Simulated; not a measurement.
# LiBiF6, a composed functional: a self-consistent calculation at fixed positions

Program: an electronic-structure code (development build), plane waves with its own PAW datasets. The cell matches entry 1527496 of the Crystallography Open Database, at 0.992 times its volume per atom.

## Input

Lengths are in Å, energies in eV and positions fractional. Keys for the starting density, mixing and convergence are left out.

```yaml
crystal:
  lattice:
    - [5.167605, 0.0, 0.0]
    - [-2.583803, 4.47528, 0.0]
    - [0.0, -2.983516, 4.651273]
  atoms:
    - { symbol: Li, position: [0.5, 0.0, 0.5] }
    - { symbol: Bi, position: [0.0, 0.0, 0.0] }
    - { symbol: F, position: [0.399, 0.214, 0.24] }
    - { symbol: F, position: [0.026, 0.425, 0.24] }
    - { symbol: F, position: [0.815, 0.841, 0.24] }
    - { symbol: F, position: [0.601, 0.786, 0.76] }
    - { symbol: F, position: [0.974, 0.575, 0.76] }
    - { symbol: F, position: [0.185, 0.159, 0.76] }
kpoints:
  mp_grid: { grid: [4, 5, 4], shift: [0.0, 0.5, 0.5] }
magnetization:
  spin_polarized: false
scf:
  occupations: { method: fermi_dirac }
  lower_state_search: "off"
hamiltonian:
  pseudopotentials: { kind: paw }
  xc:
    exchange: { pbe: { weight: 1.0, kappa: 1.013, mu: 0.2139 } }
    correlation: lda
basis:
  ecutwfc: 420
```

## Result

- Free energy: -17604.8330 eV per cell, -2200.6041 eV per atom (its zero depends on the PAW datasets)
- Energy extrapolated to zero smearing: -17604.8330 eV per cell
- Valence electrons: 60
- k-points at the start of the run: 40
- Spin: not polarised

Electrons near each atom are the smooth valence density's integral over a sphere (radii in Å: Li 1.40, Bi 1.40, F 0.96). The spheres may overlap, only waves up to 11 Å⁻¹ are summed, and the values aren't ionic charges.

| Atom | Electrons |
|---|---|
| Li 1 | 2.31 |
| Bi 2 | 14.20 |
| F 3 | 6.79 |
| F 4 | 6.79 |
| F 5 | 6.79 |
| F 6 | 6.79 |
| F 7 | 6.79 |
| F 8 | 6.79 |

Long-wave Fourier components of the smooth valence density, as its integral over the cell times exp(-iG·r), in electrons:

| h k l | d, Å | Re | Im |
|---|---|---|---|
| 0 0 1 | 4.651 | 11.0 | 0.00 |
| 0 1 -1 | 4.261 | 15.4 | 0.00 |
| 1 0 0 | 4.261 | 15.4 | 0.00 |
| 1 -1 0 | 4.261 | 15.4 | 0.00 |
| 0 1 0 | 3.767 | 9.75 | 0.00 |
| 1 0 -1 | 3.767 | 9.75 | 0.00 |
| 1 -1 1 | 3.767 | 9.75 | 0.00 |
| 0 1 -2 | 2.751 | 10.9 | 0.00 |
| 1 0 1 | 2.751 | 10.9 | 0.00 |
| 1 -1 -1 | 2.751 | 10.9 | 0.00 |
| 1 1 -1 | 2.584 | -4.97 | 0.00 |
| 2 -1 0 | 2.584 | -4.97 | 0.00 |
| 1 -2 1 | 2.584 | -4.97 | 0.00 |
| 0 1 1 | 2.368 | -1.38 | 0.00 |

This state isn't known to be the ground state.
